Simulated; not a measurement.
# Ru4S7, r2SCAN: a self-consistent calculation at fixed positions

Program: an electronic-structure code (development build), plane waves with its own PAW datasets. The cell is a crystal's, with a point defect. It was generated, and needn't be a real material.

## Input

Lengths are in Å, energies in eV and positions fractional. Keys for the starting density, mixing and convergence are left out.

```yaml
crystal:
  lattice:
    - [5.687421, -0.005418, 0.011322]
    - [-0.005418, 5.60071, -0.051196]
    - [0.011322, -0.051196, 5.735283]
  atoms:
    - { symbol: Ru, position: [0.993067, 0.010456, 0.007545] }
    - { symbol: Ru, position: [0.490955, 0.965865, 0.478296] }
    - { symbol: Ru, position: [0.518964, 0.493537, 0.01447] }
    - { symbol: Ru, position: [0.016936, 0.496828, 0.492993] }
    - { symbol: S, position: [0.638368, 0.611732, 0.640167] }
    - { symbol: S, position: [0.852545, 0.39145, 0.135588] }
    - { symbol: S, position: [0.385848, 0.116455, 0.85613] }
    - { symbol: S, position: [0.371335, 0.367415, 0.383546] }
    - { symbol: S, position: [0.137556, 0.664441, 0.886537] }
    - { symbol: S, position: [0.871126, 0.126197, 0.60623] }
    - { symbol: S, position: [0.617807, 0.86544, 0.140127] }
kpoints:
  mp_grid: { grid: [3, 3, 3], shift: [0.5, 0.0, 0.5] }
magnetization:
  spin_polarized: false
scf:
  occupations: { method: fermi_dirac }
  lower_state_search: "off"
hamiltonian:
  pseudopotentials: { kind: paw }
  xc: r2scan
total_charge: 1
basis:
  ecutwfc: 500
```

## Result

- Free energy: -29917.4278 eV per cell, -2719.7662 eV per atom (its zero depends on the PAW datasets)
- Energy extrapolated to zero smearing: -29917.3162 eV per cell
- Valence electrons: 105
- k-points at the start of the run: 14
- Spin: not polarised

Electrons near each atom are the smooth valence density's integral over a sphere (radii in Å: Ru 1.40, S 1.32). The spheres may overlap, only waves up to 11 Å⁻¹ are summed, and the values aren't ionic charges.

| Atom | Electrons |
|---|---|
| Ru 1 | 15.17 |
| Ru 2 | 15.34 |
| Ru 3 | 15.62 |
| Ru 4 | 15.27 |
| S 5 | 5.41 |
| S 6 | 5.65 |
| S 7 | 5.36 |
| S 8 | 5.48 |
| S 9 | 5.41 |
| S 10 | 5.23 |
| S 11 | 5.66 |

Long-wave Fourier components of the smooth valence density, as its integral over the cell times exp(-iG·r), in electrons:

| h k l | d, Å | Re | Im |
|---|---|---|---|
| 0 0 1 | 5.734 | 2.53 | -1.26 |
| 1 0 0 | 5.687 | -4.17 | 3.92 |
| 0 1 0 | 5.600 | -3.21 | -1.23 |
| 1 0 1 | 4.046 | 3.68 | 4.75 |
| 0 1 -1 | 4.043 | 3.51 | -1.57 |
| 1 0 -1 | 4.030 | -1.06 | -1.19 |
| 1 -1 0 | 3.994 | -0.31 | 4.33 |
| 1 1 0 | 3.987 | -2.28 | -3.80 |
| 0 1 1 | 3.971 | 0.31 | 2.03 |
| 1 -1 1 | 3.302 | 35.9 | -5.73 |
| 1 1 -1 | 3.289 | 36.5 | -2.43 |
| 1 1 1 | 3.258 | 35.3 | 3.39 |
| 1 -1 -1 | 3.254 | 29.3 | -6.76 |
| 0 0 2 | 2.867 | 35.8 | -1.49 |

This state isn't known to be the ground state.
